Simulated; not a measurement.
# K4P4Na2In2, r2SCAN: a self-consistent calculation at fixed positions

Program: an electronic-structure code (development build), plane waves with its own PAW datasets. The cell is disordered. It was generated, and needn't be a real material.

## Input

Lengths are in Å, energies in eV and positions fractional. Keys for the starting density, mixing and convergence are left out.

```yaml
crystal:
  lattice:
    - [6.472682, -0.130996, -0.043399]
    - [0.475345, 6.785509, 0.435289]
    - [0.422652, -0.314831, 8.124726]
  atoms:
    - { symbol: K, position: [0.082951, 0.584921, 0.654008] }
    - { symbol: K, position: [0.01388, 0.260571, 0.987634] }
    - { symbol: K, position: [0.037089, 0.007487, 0.372478] }
    - { symbol: K, position: [0.542873, 0.790066, 0.459297] }
    - { symbol: P, position: [0.904792, 0.991255, 0.730841] }
    - { symbol: P, position: [0.600198, 0.678117, 0.822985] }
    - { symbol: P, position: [0.707728, 0.81814, 0.100593] }
    - { symbol: P, position: [0.50413, 0.334059, 0.874001] }
    - { symbol: Na, position: [0.439362, 0.313766, 0.221825] }
    - { symbol: Na, position: [0.189211, 0.784881, 0.011597] }
    - { symbol: In, position: [0.698951, 0.332774, 0.52607] }
    - { symbol: In, position: [0.994777, 0.543097, 0.285851] }
kpoints:
  mp_grid: { grid: [3, 3, 3], shift: [0.5, 0.5, 0.5] }
magnetization:
  spin_polarized: false
scf:
  occupations: { method: fermi_dirac }
  lower_state_search: "off"
hamiltonian:
  pseudopotentials: { kind: paw }
  xc: r2scan
basis:
  ecutwfc: 500
```

## Result

- Free energy: -23405.8754 eV per cell, -1950.4896 eV per atom (its zero depends on the PAW datasets)
- Energy extrapolated to zero smearing: -23405.7552 eV per cell
- Valence electrons: 100
- k-points at the start of the run: 14
- Spin: not polarised

Electrons near each atom are the smooth valence density's integral over a sphere (radii in Å: K 1.40, P 1.39, Na 1.40, In 1.40). The spheres may overlap, only waves up to 11 Å⁻¹ are summed, and the values aren't ionic charges.

| Atom | Electrons |
|---|---|
| K 1 | 7.89 |
| K 2 | 7.89 |
| K 3 | 7.90 |
| K 4 | 7.88 |
| P 5 | 4.14 |
| P 6 | 4.14 |
| P 7 | 4.11 |
| P 8 | 4.15 |
| Na 9 | 8.26 |
| Na 10 | 8.22 |
| In 11 | 11.36 |
| In 12 | 11.47 |

Long-wave Fourier components of the smooth valence density, as its integral over the cell times exp(-iG·r), in electrons:

| h k l | d, Å | Re | Im |
|---|---|---|---|
| 0 0 1 | 8.130 | -6.32 | -10.2 |
| 0 1 0 | 6.805 | -13.7 | 1.03 |
| 1 0 0 | 6.460 | 12.4 | 5.26 |
| 0 1 1 | 5.288 | 1.79 | 2.90 |
| 1 0 1 | 5.171 | -1.46 | -16.5 |
| 0 1 -1 | 5.151 | 5.84 | -0.55 |
| 1 0 -1 | 4.951 | 6.97 | -10.4 |
| 1 1 0 | 4.801 | 7.13 | 3.20 |
| 1 -1 0 | 4.577 | -7.04 | -5.52 |
| 1 1 1 | 4.232 | 0.59 | 10.4 |
| 0 0 2 | 4.065 | 6.10 | 3.46 |
| 1 1 -1 | 4.043 | -4.30 | -6.54 |
| 1 -1 1 | 4.012 | -0.60 | 1.65 |
| 1 -1 -1 | 3.965 | 12.0 | 5.62 |

This state isn't known to be the ground state.
